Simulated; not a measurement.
# Sn8Lu8Au8, PBE: a self-consistent calculation at fixed positions

Program: an electronic-structure code (development build), plane waves with its own PAW datasets. The cell is disordered. It was generated, and needn't be a real material.

## Input

Lengths are in Å, energies in eV and positions fractional. Keys for the starting density, mixing and convergence are left out.

```yaml
crystal:
  lattice:
    - [9.175421, -1.160206, 1.56664]
    - [-1.331436, 8.47375, -2.369095]
    - [0.149398, 0.460345, 8.102299]
  atoms:
    - { symbol: Sn, position: [0.850645, 0.142074, 0.518155] }
    - { symbol: Sn, position: [0.508274, 0.962236, 0.974443] }
    - { symbol: Sn, position: [0.866737, 0.532263, 0.367127] }
    - { symbol: Sn, position: [0.917262, 0.4792, 0.994698] }
    - { symbol: Sn, position: [0.70539, 0.341371, 0.7651] }
    - { symbol: Sn, position: [0.992061, 0.796034, 0.95963] }
    - { symbol: Sn, position: [0.417025, 0.677138, 0.102143] }
    - { symbol: Sn, position: [0.40033, 0.890246, 0.460245] }
    - { symbol: Lu, position: [0.003721, 0.264874, 0.186408] }
    - { symbol: Lu, position: [0.624237, 0.68387, 0.350396] }
    - { symbol: Lu, position: [0.269323, 0.488836, 0.406338] }
    - { symbol: Lu, position: [0.061765, 0.823457, 0.584189] }
    - { symbol: Lu, position: [0.261788, 0.102517, 0.93921] }
    - { symbol: Lu, position: [0.110253, 0.291892, 0.733418] }
    - { symbol: Lu, position: [0.630825, 0.160501, 0.293326] }
    - { symbol: Lu, position: [0.270944, 0.690035, 0.798949] }
    - { symbol: Au, position: [0.626825, 0.625819, 0.826483] }
    - { symbol: Au, position: [0.680853, 0.893634, 0.681215] }
    - { symbol: Au, position: [0.937671, 0.895858, 0.297702] }
    - { symbol: Au, position: [0.129794, 0.705557, 0.200447] }
    - { symbol: Au, position: [0.437357, 0.322912, 0.569409] }
    - { symbol: Au, position: [0.879889, 0.024237, 0.900599] }
    - { symbol: Au, position: [0.19622, 0.124593, 0.372424] }
    - { symbol: Au, position: [0.519648, 0.365109, 0.113315] }
kpoints:
  mp_grid: { grid: [2, 2, 3], shift: [0.5, 0.5, 0.5] }
magnetization:
  spin_polarized: false
scf:
  occupations: { method: methfessel_paxton, width: 0.0649 }
  lower_state_search: "off"
hamiltonian:
  pseudopotentials: { kind: paw }
  xc: pbe
basis:
  ecutwfc: 420
```

## Result

- Free energy: -271250.9735 eV per cell, -11302.1239 eV per atom (its zero depends on the PAW datasets)
- Energy extrapolated to zero smearing: -271250.9735 eV per cell
- Valence electrons: 464
- k-points at the start of the run: 6
- Spin: not polarised

Electrons near each atom are the smooth valence density's integral over a sphere (radii in Å: Sn 1.40, Lu 1.40, Au 1.40). The spheres may overlap, only waves up to 11 Å⁻¹ are summed, and the values aren't ionic charges.

| Atom | Electrons |
|---|---|
| Sn 1 | 12.39 |
| Sn 2 | 12.37 |
| Sn 3 | 12.35 |
| Sn 4 | 12.39 |
| Sn 5 | 12.19 |
| Sn 6 | 12.44 |
| Sn 7 | 12.39 |
| Sn 8 | 12.24 |
| Lu 9 | 22.88 |
| Lu 10 | 22.82 |
| Lu 11 | 22.82 |
| Lu 12 | 22.77 |
| Lu 13 | 22.74 |
| Lu 14 | 22.81 |
| Lu 15 | 22.78 |
| Lu 16 | 22.83 |
| Au 17 | 17.76 |
| Au 18 | 17.92 |
| Au 19 | 17.95 |
| Au 20 | 17.93 |
| Au 21 | 17.74 |
| Au 22 | 17.86 |
| Au 23 | 17.80 |
| Au 24 | 17.76 |

Long-wave Fourier components of the smooth valence density, as the integral over the cell of the density times exp(-iG·r), in electrons:

| h k l | d, Å | Re | Im |
|---|---|---|---|
| 1 0 0 | 8.858 | 18.8 | -21.3 |
| 0 1 0 | 8.341 | 9.19 | 4.89 |
| 0 0 1 | 7.870 | -8.37 | -18.7 |
| 1 -1 0 | 7.161 | 26.6 | 16.4 |
| 0 1 -1 | 6.284 | 15.1 | -14.7 |
| 1 0 1 | 6.269 | 12.6 | 0.97 |
| 1 -1 1 | 6.085 | -29.2 | -2.26 |
| 1 0 -1 | 5.561 | -3.18 | 2.66 |
| 1 1 0 | 5.365 | 25.1 | 6.91 |
| 0 1 1 | 5.291 | -9.48 | 10.3 |
| 1 -1 -1 | 4.752 | -7.23 | -19.4 |
| 1 1 -1 | 4.512 | -9.15 | -28.6 |
| 2 -1 0 | 4.467 | -1.09 | 3.82 |
| 2 0 0 | 4.429 | 13.7 | -37.8 |

This state isn't known to be the ground state.
